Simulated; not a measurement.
# Rb4Se6, LDA: a self-consistent calculation at fixed positions

Program: an electronic-structure code (development build), plane waves with its own PAW datasets. The cell is a slab in vacuum. It was generated, and needn't be a real material.

## Input

Lengths are in Å, energies in eV and positions fractional. Keys for the starting density, mixing and convergence are left out.

```yaml
crystal:
  lattice:
    - [6.769124, 0.0, 0.0]
    - [-2.318636, -6.658192, 0.0]
    - [0.0, 0.0, 21.34087967]
  atoms:
    - { symbol: Rb, position: [0.861291, 0.121593, 0.60566474] }
    - { symbol: Rb, position: [0.102469, 0.895919, 0.41223313] }
    - { symbol: Se, position: [0.181479, 0.819007, 0.58869089] }
    - { symbol: Se, position: [0.767567, 0.184914, 0.41263924] }
    - { symbol: Se, position: [0.365006, 0.045997, 0.65765744] }
    - { symbol: Se, position: [0.621626, 0.951761, 0.47314338] }
    - { symbol: Se, position: [0.895471, 0.596947, 0.654801] }
    - { symbol: Se, position: [0.071118, 0.422679, 0.47743491] }
    - { symbol: Rb, position: [0.465283, 0.581992, 0.34234256] }
    - { symbol: Rb, position: [0.54788, 0.435474, 0.52656529] }
kpoints:
  mp_grid: { grid: [3, 3, 1], shift: [0.5, 0.0, 0.0] }
magnetization:
  spin_polarized: false
scf:
  occupations: { method: fermi_dirac }
hamiltonian:
  pseudopotentials: { kind: paw }
  xc: lda
basis:
  ecutwfc: 420
efield:
  axis: 3
  dipole_correction: true
```

## Result

- Free energy: -44985.9725 eV per cell, -4498.5973 eV per atom (its zero depends on the PAW datasets)
- Energy extrapolated to zero smearing: -44985.8793 eV per cell
- Valence electrons: 132
- k-points at the start of the run: 5
- Spin: not polarised

Electrons near each atom are the smooth valence density's integral over a sphere (radii in Å: Rb 1.40, Se 1.40). The spheres may overlap, only waves up to 11 Å⁻¹ are summed, and the values aren't ionic charges.

| Atom | Electrons |
|---|---|
| Rb 1 | 7.45 |
| Rb 2 | 7.44 |
| Se 3 | 14.99 |
| Se 4 | 15.27 |
| Se 5 | 15.00 |
| Se 6 | 15.31 |
| Se 7 | 14.82 |
| Se 8 | 14.87 |
| Rb 9 | 7.43 |
| Rb 10 | 7.44 |

Long-wave Fourier components of the smooth valence density, as the integral over the cell of the density times exp(-iG·r), in electrons:

| h k l | d, Å | Re | Im |
|---|---|---|---|
| 0 0 1 | 21.341 | -104 | 16.7 |
| 0 0 2 | 10.670 | 41.9 | -15.0 |
| 0 0 3 | 7.114 | 9.53 | -6.03 |
| 0 1 0 | 6.658 | 13.0 | 1.58 |
| 1 0 0 | 6.393 | 8.86 | 4.87 |
| 0 1 1 | 6.356 | -19.8 | 7.13 |
| 0 1 -1 | 6.356 | -1.98 | -4.37 |
| 1 0 1 | 6.124 | 1.46 | 2.44 |
| 1 0 -1 | 6.124 | -18.1 | -14.0 |
| 0 1 2 | 5.649 | 19.7 | -11.5 |
| 0 1 -2 | 5.649 | -10.4 | -2.90 |
| 1 -1 0 | 5.628 | -35.4 | -5.81 |
| 1 0 2 | 5.484 | -10.8 | -1.82 |
| 1 0 -2 | 5.484 | 21.8 | 15.9 |

This state isn't known to be the ground state.
